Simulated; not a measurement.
# WCl6, r2SCAN: a self-consistent calculation at fixed positions

Program: an electronic-structure code (development build), plane waves with its own PAW datasets. The cell is a slab in vacuum. It was generated, and needn't be a real material.

## Input

Lengths are in Å, energies in eV and positions fractional. Keys for the starting density, mixing and convergence are left out.

```yaml
crystal:
  lattice:
    - [5.858371, 0.0, 0.0]
    - [2.67268, 5.991923, 0.0]
    - [0.0, 0.0, 14.433088]
  atoms:
    - { symbol: W, position: [0.739759, 0.800347, 0.244715] }
    - { symbol: Cl, position: [0.189671, 0.235093, 0.024033] }
    - { symbol: Cl, position: [0.751012, 0.102598, 0.173179] }
    - { symbol: Cl, position: [0.343883, 0.001949, 0.271545] }
    - { symbol: Cl, position: [0.667893, 0.688942, 0.114153] }
    - { symbol: Cl, position: [0.70777, 0.49711, 0.326552] }
    - { symbol: Cl, position: [0.108384, 0.581472, 0.216584] }
kpoints:
  mp_grid: { grid: [4, 3, 1], shift: [0.0, 0.0, 0.0] }
magnetization:
  spin_polarized: false
scf:
  occupations: { method: fermi_dirac }
  lower_state_search: "off"
hamiltonian:
  pseudopotentials: { kind: paw }
  xc: r2scan
basis:
  ecutwfc: 500
```

## Result

- Free energy: -16901.7886 eV per cell, -2414.5412 eV per atom (its zero depends on the PAW datasets)
- Energy extrapolated to zero smearing: -16901.7250 eV per cell
- Valence electrons: 56
- k-points at the start of the run: 7
- Spin: not polarised

Electrons near each atom are the smooth valence density's integral over a sphere (radii in Å: W 1.40, Cl 1.28). The spheres may overlap, only waves up to 11 Å⁻¹ are summed, and the values aren't ionic charges.

| Atom | Electrons |
|---|---|
| W 1 | 12.91 |
| Cl 2 | 6.00 |
| Cl 3 | 6.23 |
| Cl 4 | 6.32 |
| Cl 5 | 6.32 |
| Cl 6 | 6.22 |
| Cl 7 | 6.40 |

Long-wave Fourier components of the smooth valence density, as its integral over the cell times exp(-iG·r), in electrons:

| h k l | d, Å | Re | Im |
|---|---|---|---|
| 0 0 1 | 14.433 | 13.0 | -44.2 |
| 0 0 2 | 7.216 | -23.8 | -9.62 |
| 0 1 0 | 5.992 | 1.42 | 9.29 |
| 0 1 1 | 5.534 | 14.7 | -4.25 |
| 0 1 -1 | 5.534 | -10.4 | -0.59 |
| 1 0 0 | 5.350 | -1.57 | 13.1 |
| 1 1 0 | 5.173 | -19.1 | -4.73 |
| 1 0 1 | 5.017 | 16.5 | 1.05 |
| 1 0 -1 | 5.017 | -12.4 | -3.55 |
| 1 1 1 | 4.869 | -7.90 | 14.3 |
| 1 1 -1 | 4.869 | -5.87 | -13.1 |
| 0 0 3 | 4.811 | -0.14 | 14.1 |
| 0 1 2 | 4.610 | -0.72 | -17.6 |
| 0 1 -2 | 4.610 | -5.58 | -11.4 |

This state isn't known to be the ground state.
